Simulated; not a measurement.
# Sr2F2Tl2P2, a composed functional: a self-consistent calculation at fixed positions

Program: an electronic-structure code (development build), plane waves with its own PAW datasets. The cell is a known structure type with other elements put in, then strained and with its atoms displaced. It was generated, and needn't be a real material.

## Input

Lengths are in Å, energies in eV and positions fractional. Keys for the starting density, mixing and convergence are left out.

```yaml
crystal:
  lattice:
    - [4.212442, 0.053651, 0.006027]
    - [0.053651, 4.290371, -0.002921]
    - [0.013472, -0.006528, 9.833448]
  atoms:
    - { symbol: Sr, position: [0.266407, 0.254372, 0.332998] }
    - { symbol: Sr, position: [0.75529, 0.775353, 0.662394] }
    - { symbol: F, position: [0.305454, 0.707226, 0.506901] }
    - { symbol: F, position: [0.772713, 0.279094, 0.501566] }
    - { symbol: Tl, position: [0.258789, 0.765453, 0.006023] }
    - { symbol: Tl, position: [0.785464, 0.267104, 0.006107] }
    - { symbol: P, position: [0.769417, 0.759131, 0.159002] }
    - { symbol: P, position: [0.220367, 0.242049, 0.83861] }
kpoints:
  mp_grid: { grid: [4, 4, 2], shift: [0.5, 0.5, 0.0] }
magnetization:
  spin_polarized: false
scf:
  occupations: { method: gaussian, width: 0.0844 }
  lower_state_search: "off"
hamiltonian:
  pseudopotentials: { kind: paw }
  xc: { exchange: r2scan, correlation: pbe }
basis:
  ecutwfc: 500
```

## Result

- Free energy: -33166.3493 eV per cell, -4145.7937 eV per atom (its zero depends on the PAW datasets)
- Energy extrapolated to zero smearing: -33166.3352 eV per cell
- Valence electrons: 70
- k-points at the start of the run: 16
- Spin: not polarised

Electrons near each atom are the smooth valence density's integral over a sphere (radii in Å: Sr 1.40, F 0.96, Tl 1.40, P 1.39). The spheres may overlap, only waves up to 11 Å⁻¹ are summed, and the values aren't ionic charges.

| Atom | Electrons |
|---|---|
| Sr 1 | 7.92 |
| Sr 2 | 7.93 |
| F 3 | 6.73 |
| F 4 | 6.73 |
| Tl 5 | 11.58 |
| Tl 6 | 11.60 |
| P 7 | 4.66 |
| P 8 | 4.58 |

Long-wave Fourier components of the smooth valence density, as its integral over the cell times exp(-iG·r), in electrons:

| h k l | d, Å | Re | Im |
|---|---|---|---|
| 0 0 1 | 9.833 | 6.11 | -0.64 |
| 0 0 2 | 4.917 | 23.2 | -2.47 |
| 0 1 0 | 4.289 | -1.77 | -0.17 |
| 1 0 0 | 4.211 | 0.77 | 0.18 |
| 0 1 -1 | 3.934 | 7.96 | -0.81 |
| 0 1 1 | 3.930 | -3.05 | 0.92 |
| 1 0 1 | 3.875 | -1.84 | 0.09 |
| 1 0 -1 | 3.867 | 8.43 | -1.37 |
| 0 0 3 | 3.278 | 9.22 | -0.46 |
| 0 1 -2 | 3.235 | -16.1 | 0.90 |
| 0 1 2 | 3.230 | 9.80 | -0.47 |
| 1 0 2 | 3.203 | 12.0 | -0.01 |
| 1 0 -2 | 3.194 | -12.1 | 0.83 |
| 1 1 0 | 3.044 | 11.8 | -4.18 |

This state isn't known to be the ground state.
